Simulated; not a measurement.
# Ir2LaSi2, PBE0: a self-consistent calculation at fixed positions

Program: an electronic-structure code (development build), plane waves with its own PAW datasets. The cell is a known structure type with other elements put in, at an estimated volume. It was generated, and needn't be a real material.

## Input

Lengths are in Å, energies in eV and positions fractional. Keys for the starting density, mixing and convergence are left out.

```yaml
crystal:
  lattice:
    - [0.0, 4.19933622, 0.0]
    - [4.19933622, 0.0, 0.0]
    - [2.09966811, 2.09966811, -4.96285189]
  atoms:
    - { symbol: Ir, position: [0.75, 0.25, 0.5], spin: 1.0 }
    - { symbol: Ir, position: [0.25, 0.75, 0.5], spin: 1.0 }
    - { symbol: La, position: [0.0, 0.0, 0.0], spin: 0.0 }
    - { symbol: Si, position: [0.375, 0.375, 0.25], spin: 0.0 }
    - { symbol: Si, position: [0.625, 0.625, 0.75], spin: 0.0 }
kpoints:
  mp_grid: { grid: [3, 3, 2], shift: [0, 0, 0] }
magnetization:
  spin_polarized: true
scf:
  occupations: { method: fermi_dirac }
hamiltonian:
  pseudopotentials: { kind: paw }
  xc: pbe0
basis:
  ecutwfc: 420
```

## Result

The hybrid ran on the mesh above. Its free energy and density were then corrected to a 5×5×4 mesh, by adding the change that a PBE run showed between the two meshes.

- Free energy: -31400.7421 eV per cell, -6280.1484 eV per atom (its zero depends on the PAW datasets)
- Valence electrons: 53
- k-points at the start of the run: 8
- Spin: collinear, with every site's spin moment under 0.01 μB

Electrons near each atom are the smooth valence density's integral over a sphere (radii in Å: Ir 1.40, La 1.40, Si 1.40). The spheres may overlap, only waves up to 11 Å⁻¹ are summed, and the values aren't ionic charges.

| Atom | Electrons |
|---|---|
| Ir 1 | 16.19 |
| Ir 2 | 16.19 |
| La 3 | 8.22 |
| Si 4 | 3.89 |
| Si 5 | 3.89 |

Long-wave Fourier components of the smooth valence density, as its integral over the cell times exp(-iG·r), in electrons:

| h k l | d, Å | Re | Im |
|---|---|---|---|
| 0 0 1 | 4.963 | -20.4 | 0.00 |
| 0 1 0 | 3.868 | 3.12 | 0.00 |
| 0 1 1 | 3.868 | 3.12 | 0.00 |
| 1 0 0 | 3.868 | 3.12 | 0.00 |
| 1 0 1 | 3.868 | 3.12 | 0.00 |
| 1 1 1 | 2.969 | -13.9 | 0.00 |
| 1 -1 0 | 2.969 | -13.8 | 0.00 |
| 0 1 2 | 2.599 | 3.86 | 0.00 |
| 0 1 -1 | 2.599 | 3.86 | 0.00 |
| 1 0 2 | 2.599 | 3.86 | 0.00 |
| 1 0 -1 | 2.599 | 3.86 | 0.00 |
| 1 1 0 | 2.548 | 19.3 | 0.00 |
| 1 1 2 | 2.548 | 19.3 | 0.00 |
| 1 -1 1 | 2.548 | 19.3 | 0.00 |

This state isn't known to be the ground state.
